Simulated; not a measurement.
# SeTm, PBE: a self-consistent calculation at fixed positions

Program: an electronic-structure code (development build), plane waves with its own PAW datasets. The cell is strained, with displaced atoms. It was generated, and needn't be a real material.

## Input

Lengths are in Å, energies in eV and positions fractional. Keys for the starting density, mixing and convergence are left out.

```yaml
crystal:
  lattice:
    - [0.035307, 2.793292, 2.880217]
    - [2.824547, 0.022054, 2.89347]
    - [2.967268, 2.949267, -0.120667]
  atoms:
    - { symbol: Se, position: [0.992496, 0.971781, 0.050812] }
    - { symbol: Tm, position: [0.56577, 0.479001, 0.497771] }
kpoints:
  mp_grid: { grid: [6, 6, 5], shift: [0.5, 0.0, 0.5] }
magnetization:
  spin_polarized: false
scf:
  occupations: { method: fermi_dirac }
  lower_state_search: "off"
hamiltonian:
  pseudopotentials: { kind: paw }
  xc: pbe
basis:
  ecutwfc: 420
```

## Result

- Free energy: -18384.2391 eV per cell, -9192.1195 eV per atom (its zero depends on the PAW datasets)
- Energy extrapolated to zero smearing: -18384.0650 eV per cell
- Valence electrons: 39
- k-points at the start of the run: 90
- Spin: not polarised

Electrons near each atom are the smooth valence density's integral over a sphere (radii in Å: Se 1.40, Tm 1.40). The spheres may overlap, only waves up to 11 Å⁻¹ are summed, and the values aren't ionic charges.

| Atom | Electrons |
|---|---|
| Se 1 | 15.21 |
| Tm 2 | 20.93 |

Long-wave Fourier components of the smooth valence density, as the integral over the cell of the density times exp(-iG·r), in electrons:

| h k l | d, Å | Re | Im |
|---|---|---|---|
| 0 0 1 | 3.504 | -5.73 | -4.03 |
| 1 1 1 | 3.318 | -4.51 | 3.31 |
| 0 1 0 | 3.280 | -5.07 | -0.14 |
| 1 0 0 | 3.259 | -3.65 | 7.22 |
| 1 1 0 | 2.943 | 25.6 | -1.93 |
| 0 1 1 | 2.873 | 25.8 | 0.73 |
| 1 0 1 | 2.854 | 24.3 | -8.82 |
| 0 1 -1 | 2.096 | 19.3 | 5.31 |
| 1 0 -1 | 2.092 | 18.7 | -2.14 |
| 1 1 2 | 2.089 | 19.2 | -6.32 |
| 1 2 1 | 2.021 | 19.5 | -0.95 |
| 2 1 1 | 2.005 | 16.9 | -7.74 |
| 1 -1 0 | 1.966 | 17.4 | -6.94 |
| 1 1 -1 | 1.817 | -4.18 | 6.69 |

This state isn't known to be the ground state. Spin polarisation was switched off, and a magnetic state may lie much lower.
